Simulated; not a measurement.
# BaNiCr2O5, PBE: a self-consistent calculation at fixed positions

Program: an electronic-structure code (development build), plane waves with its own PAW datasets. The cell is a known structure type with other elements put in, then strained and with its atoms displaced. It was generated, and needn't be a real material.

## Input

Lengths are in Å, energies in eV and positions fractional. Keys for the starting density, mixing and convergence are left out.

```yaml
crystal:
  lattice:
    - [0.063739, 5.395936, -0.110777]
    - [3.527218, 0.041594, 0.072766]
    - [1.686004, 2.827525, -5.173129]
  atoms:
    - { symbol: Ba, position: [0.995252, 0.993472, 0.005334] }
    - { symbol: Ni, position: [0.496271, 0.505115, 0.995756] }
    - { symbol: Cr, position: [0.699583, 0.205812, 0.591369] }
    - { symbol: Cr, position: [0.285197, 0.809461, 0.420653] }
    - { symbol: O, position: [0.115204, 0.345333, 0.285951] }
    - { symbol: O, position: [0.588708, 0.347473, 0.305653] }
    - { symbol: O, position: [0.876086, 0.655605, 0.697967] }
    - { symbol: O, position: [0.410059, 0.641595, 0.702766] }
    - { symbol: O, position: [0.509928, 0.017179, 0.005142] }
kpoints:
  mp_grid: { grid: [4, 5, 4], shift: [0.0, 0.0, 0.0] }
magnetization:
  spin_polarized: false
scf:
  occupations: { method: fermi_dirac }
  lower_state_search: "off"
hamiltonian:
  pseudopotentials: { kind: paw }
  xc: pbe
basis:
  ecutwfc: 420
```

## Result

- Free energy: -21380.0960 eV per cell, -2375.5662 eV per atom (its zero depends on the PAW datasets)
- Energy extrapolated to zero smearing: -21379.9203 eV per cell
- Valence electrons: 86
- k-points at the start of the run: 42
- Spin: not polarised

Electrons near each atom are the smooth valence density's integral over a sphere (radii in Å: Ba 1.40, Ni 1.38, Cr 1.40, O 0.95). The spheres may overlap, only waves up to 11 Å⁻¹ are summed, and the values aren't ionic charges.

| Atom | Electrons |
|---|---|
| Ba 1 | 7.53 |
| Ni 2 | 19.22 |
| Cr 3 | 13.42 |
| Cr 4 | 13.35 |
| O 5 | 5.65 |
| O 6 | 5.63 |
| O 7 | 5.66 |
| O 8 | 5.65 |
| O 9 | 5.86 |

Long-wave Fourier components of the smooth valence density, as its integral over the cell times exp(-iG·r), in electrons:

| h k l | d, Å | Re | Im |
|---|---|---|---|
| 0 0 1 | 5.147 | 1.36 | 0.73 |
| 1 0 1 | 4.861 | -21.8 | -1.28 |
| 1 0 0 | 4.695 | -22.2 | 0.03 |
| 0 1 0 | 3.378 | -10.0 | -0.38 |
| 0 1 1 | 3.291 | -12.7 | -1.22 |
| 1 1 1 | 2.984 | -5.15 | 2.02 |
| 1 0 2 | 2.952 | -0.37 | -1.41 |
| 1 -1 0 | 2.917 | -3.86 | -1.22 |
| 1 0 -1 | 2.841 | 0.36 | 1.33 |
| 2 0 1 | 2.696 | 20.5 | 0.67 |
| 1 -1 1 | 2.603 | 24.5 | 2.73 |
| 1 1 0 | 2.596 | 24.7 | 0.84 |
| 0 0 2 | 2.574 | 13.8 | -0.72 |
| 1 1 2 | 2.568 | 25.6 | 1.42 |

This state isn't known to be the ground state.
